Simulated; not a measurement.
# Si2EuRh3, r2SCAN: a self-consistent calculation at fixed positions

Program: an electronic-structure code (development build), plane waves with its own PAW datasets. The cell is a known structure type with other elements put in, then strained and with its atoms displaced. It was generated, and needn't be a real material.

## Input

Lengths are in Å, energies in eV and positions fractional. Keys for the starting density, mixing and convergence are left out.

```yaml
crystal:
  lattice:
    - [5.94708, 0.105637, -0.014367]
    - [-2.882056, 5.360972, 0.041653]
    - [-0.007454, 0.020651, 3.078444]
  atoms:
    - { symbol: Si, position: [0.341871, 0.65753, 0.019565] }
    - { symbol: Si, position: [0.673143, 0.34202, 0.003634] }
    - { symbol: Eu, position: [0.995886, 0.999904, 0.002364] }
    - { symbol: Rh, position: [0.507238, 0.996414, 0.489135] }
    - { symbol: Rh, position: [0.505372, 0.506156, 0.526667] }
    - { symbol: Rh, position: [0.003571, 0.504449, 0.505025] }
kpoints:
  mp_grid: { grid: [4, 4, 6], shift: [0.5, 0.5, 0.0] }
magnetization:
  spin_polarized: false
scf:
  occupations: { method: fermi_dirac }
  lower_state_search: standard
hamiltonian:
  pseudopotentials: { kind: paw }
  xc: r2scan
basis:
  ecutwfc: 500
```

## Result

- Free energy: -29301.2665 eV per cell, -4883.5444 eV per atom (its zero depends on the PAW datasets)
- Energy extrapolated to zero smearing: -29301.1587 eV per cell
- Valence electrons: 76
- k-points at the start of the run: 48
- Spin: not polarised

Electrons near each atom are the smooth valence density's integral over a sphere (radii in Å: Si 1.40, Eu 1.40, Rh 1.40). The spheres may overlap, only waves up to 11 Å⁻¹ are summed, and the values aren't ionic charges.

| Atom | Electrons |
|---|---|
| Si 1 | 4.33 |
| Si 2 | 4.20 |
| Eu 3 | 14.73 |
| Rh 4 | 16.51 |
| Rh 5 | 16.81 |
| Rh 6 | 16.63 |

Long-wave Fourier components of the smooth valence density, as its integral over the cell times exp(-iG·r), in electrons:

| h k l | d, Å | Re | Im |
|---|---|---|---|
| 0 1 0 | 5.411 | -3.80 | 1.32 |
| 1 0 0 | 5.288 | -3.55 | 1.31 |
| 1 -1 0 | 5.136 | -3.20 | 1.44 |
| 1 1 0 | 3.132 | 1.10 | 0.17 |
| 0 0 1 | 3.078 | -20.7 | 1.10 |
| 1 -2 0 | 3.038 | 0.93 | 1.00 |
| 2 -1 0 | 2.972 | 0.66 | -0.44 |
| 0 2 0 | 2.705 | 37.3 | -0.85 |
| 0 1 1 | 2.691 | 17.4 | -3.55 |
| 1 0 1 | 2.663 | 17.2 | -1.01 |
| 0 1 -1 | 2.660 | 17.2 | 1.81 |
| 1 0 -1 | 2.658 | 17.3 | 0.43 |
| 1 -1 -1 | 2.653 | 17.4 | -2.31 |
| 2 0 0 | 2.644 | 36.3 | -1.40 |

This state isn't known to be the ground state.
